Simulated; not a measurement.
# In2Se4Tl2, a composed functional: a self-consistent calculation at fixed positions

Program: an electronic-structure code (development build), plane waves with its own PAW datasets. The cell is a crystal's, with a point defect. It was generated, and needn't be a real material. It carries a charge of -1 e.

## Input

Lengths are in Å, energies in eV and positions fractional. Keys for the starting density, mixing and convergence are left out.

```yaml
crystal:
  lattice:
    - [-4.00032, 4.025484, 3.510789]
    - [3.976678, -3.936115, 3.377419]
    - [4.111676, 4.047472, -3.40532]
  atoms:
    - { symbol: In, position: [0.73562, 0.242596, 0.488524] }
    - { symbol: In, position: [0.254178, 0.751918, 0.491601] }
    - { symbol: Se, position: [0.686268, 0.182951, 0.8557] }
    - { symbol: Se, position: [0.175006, 0.325962, 0.509642] }
    - { symbol: Tl, position: [0.315337, 0.824135, 0.15546] }
    - { symbol: Se, position: [0.828225, 0.673424, 0.493429] }
    - { symbol: Se, position: [0.241722, 0.245661, 0.996877] }
    - { symbol: Tl, position: [0.753959, 0.754384, 0.986417] }
kpoints:
  mp_grid: { grid: [4, 4, 3], shift: [0.0, 0.0, 0.0] }
magnetization:
  spin_polarized: false
scf:
  occupations: { method: fermi_dirac, width: 0.1249 }
  lower_state_search: "off"
hamiltonian:
  pseudopotentials: { kind: paw }
  xc: { exchange: { pbe: 0.6, slater: 0.4 }, correlation: vwn5 }
total_charge: -1
basis:
  ecutwfc: 420
```

## Result

- Free energy: -55742.1422 eV per cell, -6967.7678 eV per atom (its zero depends on the PAW datasets)
- Energy extrapolated to zero smearing: -55741.9978 eV per cell
- Valence electrons: 117
- k-points at the start of the run: 26
- Spin: not polarised

Electrons near each atom are the smooth valence density's integral over a sphere (radii in Å: In 1.40, Se 1.40, Tl 1.40). The spheres may overlap, only waves up to 11 Å⁻¹ are summed, and the values aren't ionic charges.

| Atom | Electrons |
|---|---|
| In 1 | 11.63 |
| In 2 | 11.64 |
| Se 3 | 14.95 |
| Se 4 | 14.99 |
| Tl 5 | 11.47 |
| Se 6 | 15.02 |
| Se 7 | 14.74 |
| Tl 8 | 11.20 |

Long-wave Fourier components of the smooth valence density, as the integral over the cell of the density times exp(-iG·r), in electrons:

| h k l | d, Å | Re | Im |
|---|---|---|---|
| 0 0 1 | 5.792 | -10.5 | 2.47 |
| 1 -1 0 | 5.634 | -5.25 | -0.43 |
| 1 0 0 | 5.307 | 3.13 | -0.44 |
| 1 0 -1 | 5.262 | 0.71 | -0.28 |
| 0 1 0 | 5.224 | -1.27 | -7.31 |
| 0 1 -1 | 5.171 | 0.91 | -7.06 |
| 1 -1 -1 | 4.043 | 14.5 | 0.96 |
| 1 -1 1 | 4.034 | 11.1 | 0.40 |
| 1 1 -1 | 3.443 | 7.02 | 0.41 |
| 1 0 1 | 3.253 | -26.6 | -2.02 |
| 0 1 1 | 3.236 | 29.6 | -5.88 |
| 1 0 -2 | 3.222 | 32.2 | -2.33 |
| 2 -1 0 | 3.205 | 31.9 | -7.96 |
| 0 1 -2 | 3.199 | -25.4 | -5.70 |

This state isn't known to be the ground state.
